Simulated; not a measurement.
# Fe2Ti2O6, r2SCAN: a self-consistent calculation at fixed positions

Program: an electronic-structure code (development build), plane waves with its own PAW datasets. The cell is a known structure type with other elements put in, then strained and with its atoms displaced. It was generated, and needn't be a real material.

## Input

Lengths are in Å, energies in eV and positions fractional. Keys for the starting density, mixing and convergence are left out.

```yaml
crystal:
  lattice:
    - [2.467836, 4.258322, 0.024751]
    - [-2.478647, 4.264563, 0.031828]
    - [-2.48153, 1.453541, 4.447313]
  atoms:
    - { symbol: Fe, position: [0.364759, 0.278536, 0.071243] }
    - { symbol: Fe, position: [0.640739, 0.713401, 0.956449] }
    - { symbol: Ti, position: [0.140484, 0.713927, 0.423004] }
    - { symbol: Ti, position: [0.876304, 0.280773, 0.570186] }
    - { symbol: O, position: [0.565803, 0.216036, 0.737946] }
    - { symbol: O, position: [0.225767, 0.825621, 0.723769] }
    - { symbol: O, position: [0.961288, 0.483294, 0.7424] }
    - { symbol: O, position: [0.44074, 0.772217, 0.262607] }
    - { symbol: O, position: [0.78372, 0.168646, 0.270601] }
    - { symbol: O, position: [0.047237, 0.522171, 0.265322] }
kpoints:
  mp_grid: { grid: [5, 5, 4], shift: [0.0, 0.0, 0.5] }
magnetization:
  spin_polarized: false
scf:
  occupations: { method: fermi_dirac }
  lower_state_search: "off"
hamiltonian:
  pseudopotentials: { kind: paw }
  xc: r2scan
basis:
  ecutwfc: 500
```

## Result

- Free energy: -17397.8621 eV per cell, -1739.7862 eV per atom (its zero depends on the PAW datasets)
- Energy extrapolated to zero smearing: -17397.8555 eV per cell
- Valence electrons: 92
- k-points at the start of the run: 50
- Spin: not polarised

Electrons near each atom are the smooth valence density's integral over a sphere (radii in Å: Fe 1.40, Ti 1.40, O 0.95). The spheres may overlap, only waves up to 11 Å⁻¹ are summed, and the values aren't ionic charges.

| Atom | Electrons |
|---|---|
| Fe 1 | 15.89 |
| Fe 2 | 16.05 |
| Ti 3 | 13.08 |
| Ti 4 | 12.74 |
| O 5 | 5.83 |
| O 6 | 5.86 |
| O 7 | 5.83 |
| O 8 | 5.89 |
| O 9 | 5.87 |
| O 10 | 5.91 |

Long-wave Fourier components of the smooth valence density, as its integral over the cell times exp(-iG·r), in electrons:

| h k l | d, Å | Re | Im |
|---|---|---|---|
| 0 0 1 | 4.434 | 5.53 | -2.50 |
| 0 1 1 | 4.088 | -0.79 | 1.17 |
| 1 0 0 | 4.074 | -2.85 | -0.44 |
| 1 1 0 | 4.042 | -3.39 | -0.15 |
| 1 1 1 | 3.610 | -13.7 | 0.15 |
| 1 0 -1 | 3.588 | -16.2 | 0.13 |
| 0 1 0 | 3.586 | -11.8 | 0.12 |
| 0 1 2 | 2.638 | -24.8 | 1.11 |
| 1 0 1 | 2.630 | -27.9 | 2.42 |
| 1 1 -1 | 2.605 | -27.4 | -0.77 |
| 1 -1 -1 | 2.473 | 21.3 | 0.38 |
| 1 2 1 | 2.466 | 21.4 | -0.86 |
| 2 1 0 | 2.461 | 20.5 | -0.74 |
| 1 1 2 | 2.270 | -3.78 | -0.95 |

This state isn't known to be the ground state.
